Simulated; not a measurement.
# Er6Ga8Cl2, r2SCAN: a self-consistent calculation at fixed positions

Program: an electronic-structure code (development build), plane waves with its own PAW datasets. The cell is a known structure type with other elements put in, at an estimated volume. It was generated, and needn't be a real material.

## Input

Lengths are in Å, energies in eV and positions fractional. Keys for the starting density, mixing and convergence are left out.

```yaml
crystal:
  lattice:
    - [-3.923235, 3.923235, 5.43052]
    - [3.923235, -3.923235, 5.43052]
    - [3.923235, 3.923235, -5.43052]
  atoms:
    - { symbol: Er, position: [0.25, 0.25, 0.0] }
    - { symbol: Er, position: [0.75, 0.75, 0.0] }
    - { symbol: Er, position: [0.66085, 0.83915, 0.5] }
    - { symbol: Er, position: [0.83915, 0.33915, 0.1783] }
    - { symbol: Er, position: [0.33915, 0.16085, 0.5] }
    - { symbol: Er, position: [0.16085, 0.66085, 0.8217] }
    - { symbol: Ga, position: [0.34153, 0.55477, 0.5] }
    - { symbol: Ga, position: [0.55477, 0.05477, 0.21324] }
    - { symbol: Ga, position: [0.05477, 0.84153, 0.5] }
    - { symbol: Ga, position: [0.84153, 0.34153, 0.78676] }
    - { symbol: Ga, position: [0.15847, 0.65847, 0.21324] }
    - { symbol: Ga, position: [0.94523, 0.15847, 0.5] }
    - { symbol: Ga, position: [0.44523, 0.94523, 0.78676] }
    - { symbol: Ga, position: [0.65847, 0.44523, 0.5] }
    - { symbol: Cl, position: [0.0, 0.0, 0.0] }
    - { symbol: Cl, position: [0.5, 0.5, 0.0] }
kpoints:
  mp_grid: { grid: [3, 3, 3], shift: [0.0, 0.0, 0.0] }
magnetization:
  spin_polarized: false
scf:
  occupations: { method: cold, width: 0.0487 }
hamiltonian:
  pseudopotentials: { kind: paw }
  xc: r2scan
basis:
  ecutwfc: 500
```

## Result

- Free energy: -105084.1730 eV per cell, -6567.7608 eV per atom (its zero depends on the PAW datasets)
- Energy extrapolated to zero smearing: -105084.1649 eV per cell
- Valence electrons: 250
- k-points at the start of the run: 14 (the crystal's symmetry wasn't imposed)
- Spin: not polarised

Electrons near each atom are the smooth valence density's integral over a sphere (radii in Å: Er 1.40, Ga 1.40, Cl 1.28). The spheres may overlap, only waves up to 11 Å⁻¹ are summed, and the values aren't ionic charges.

| Atom | Electrons |
|---|---|
| Er 1 | 20.04 |
| Er 2 | 20.04 |
| Er 3 | 19.94 |
| Er 4 | 19.94 |
| Er 5 | 19.94 |
| Er 6 | 19.94 |
| Ga 7 | 12.27 |
| Ga 8 | 12.27 |
| Ga 9 | 12.27 |
| Ga 10 | 12.27 |
| Ga 11 | 12.27 |
| Ga 12 | 12.27 |
| Ga 13 | 12.27 |
| Ga 14 | 12.27 |
| Cl 15 | 6.33 |
| Cl 16 | 6.33 |

Long-wave Fourier components of the smooth valence density, as its integral over the cell times exp(-iG·r), in electrons:

| h k l | d, Å | Re | Im |
|---|---|---|---|
| 0 0 1 | 5.548 | -7.76 | 0.00 |
| 1 -1 0 | 5.548 | -7.76 | 0.00 |
| 1 1 -1 | 5.431 | -24.1 | 0.00 |
| 1 -1 1 | 3.923 | -5.63 | 0.00 |
| 1 -1 -1 | 3.923 | -5.63 | 0.00 |
| 0 2 -1 | 3.881 | -18.0 | 0.00 |
| 1 1 0 | 3.881 | -18.0 | 0.00 |
| 1 1 -2 | 3.881 | -18.0 | 0.00 |
| 2 0 -1 | 3.881 | -18.0 | 0.00 |
| 0 1 1 | 3.339 | -28.2 | 0.00 |
| 0 1 -2 | 3.339 | 28.2 | 0.00 |
| 1 0 1 | 3.339 | 28.2 | 0.00 |
| 1 0 -2 | 3.339 | -28.2 | 0.00 |
| 1 -2 0 | 3.339 | 28.2 | 0.00 |

This state isn't known to be the ground state.
